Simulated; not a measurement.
# S8Hf3Cd4, a composed functional: a self-consistent calculation at fixed positions

Program: an electronic-structure code (development build), plane waves with its own PAW datasets. The cell is a crystal's, with a point defect. It was generated, and needn't be a real material.

## Input

Lengths are in Å, energies in eV and positions fractional. Keys for the starting density, mixing and convergence are left out.

```yaml
crystal:
  lattice:
    - [6.869605, 0.133413, -0.035925]
    - [0.076384, 3.956356, -0.003107]
    - [-0.068704, -0.010379, 13.768233]
  atoms:
    - { symbol: S, position: [0.39638, 0.197474, 0.271697] }
    - { symbol: S, position: [0.057734, 0.7373, 0.75131] }
    - { symbol: S, position: [0.882318, 0.212414, 0.261367] }
    - { symbol: S, position: [0.589457, 0.722609, 0.741293] }
    - { symbol: Hf, position: [0.120432, 0.70861, 0.34671] }
    - { symbol: Hf, position: [0.366058, 0.238516, 0.876718] }
    - { symbol: Hf, position: [0.631088, 0.761531, 0.137552] }
    - { symbol: S, position: [0.232574, 0.758585, 0.019991] }
    - { symbol: S, position: [0.304029, 0.252178, 0.511998] }
    - { symbol: S, position: [0.763384, 0.777756, 0.475035] }
    - { symbol: S, position: [0.710923, 0.318145, 0.983872] }
    - { symbol: Cd, position: [0.085602, 0.154736, 0.112827] }
    - { symbol: Cd, position: [0.403312, 0.712781, 0.618367] }
    - { symbol: Cd, position: [0.629125, 0.268989, 0.40205] }
    - { symbol: Cd, position: [0.869321, 0.663524, 0.907543] }
kpoints:
  mp_grid: { grid: [3, 5, 2], shift: [0.5, 0.5, 0.5] }
magnetization:
  spin_polarized: false
scf:
  occupations: { method: cold, width: 0.2752 }
  lower_state_search: "off"
hamiltonian:
  pseudopotentials: { kind: paw }
  xc: { exchange: { pbe: 0.59, rpw86: 0.41 }, correlation: pbe }
basis:
  ecutwfc: 420
```

## Result

- Free energy: -87611.2194 eV per cell, -5840.7480 eV per atom (its zero depends on the PAW datasets)
- Energy extrapolated to zero smearing: -87611.1724 eV per cell
- Valence electrons: 206
- k-points at the start of the run: 15
- Spin: not polarised

Electrons near each atom are the smooth valence density's integral over a sphere (radii in Å: S 1.32, Hf 1.40, Cd 1.40). The spheres may overlap, only waves up to 11 Å⁻¹ are summed, and the values aren't ionic charges.

| Atom | Electrons |
|---|---|
| S 1 | 5.30 |
| S 2 | 5.06 |
| S 3 | 5.35 |
| S 4 | 5.41 |
| Hf 5 | 23.51 |
| Hf 6 | 23.47 |
| Hf 7 | 23.57 |
| S 8 | 5.40 |
| S 9 | 5.28 |
| S 10 | 5.33 |
| S 11 | 5.62 |
| Cd 12 | 18.84 |
| Cd 13 | 18.97 |
| Cd 14 | 18.99 |
| Cd 15 | 18.99 |

Long-wave Fourier components of the smooth valence density, as its integral over the cell times exp(-iG·r), in electrons:

| h k l | d, Å | Re | Im |
|---|---|---|---|
| 0 0 1 | 13.768 | 19.3 | -22.8 |
| 0 0 2 | 6.884 | 5.89 | 22.2 |
| 1 0 0 | 6.865 | -15.7 | -8.07 |
| 1 0 -1 | 6.169 | 0.44 | 26.5 |
| 1 0 1 | 6.119 | 25.7 | -10.1 |
| 1 0 -2 | 4.886 | -5.16 | -5.63 |
| 1 0 2 | 4.837 | -2.22 | 21.9 |
| 0 0 3 | 4.589 | -5.90 | -3.45 |
| 0 1 0 | 3.954 | -6.58 | 20.0 |
| 1 0 -3 | 3.833 | -1.13 | -7.33 |
| 0 1 -1 | 3.802 | 9.36 | 2.37 |
| 0 1 1 | 3.799 | 4.21 | -18.6 |
| 1 0 3 | 3.797 | 29.3 | -23.1 |
| 1 1 0 | 3.485 | -11.5 | 5.28 |

This state isn't known to be the ground state.
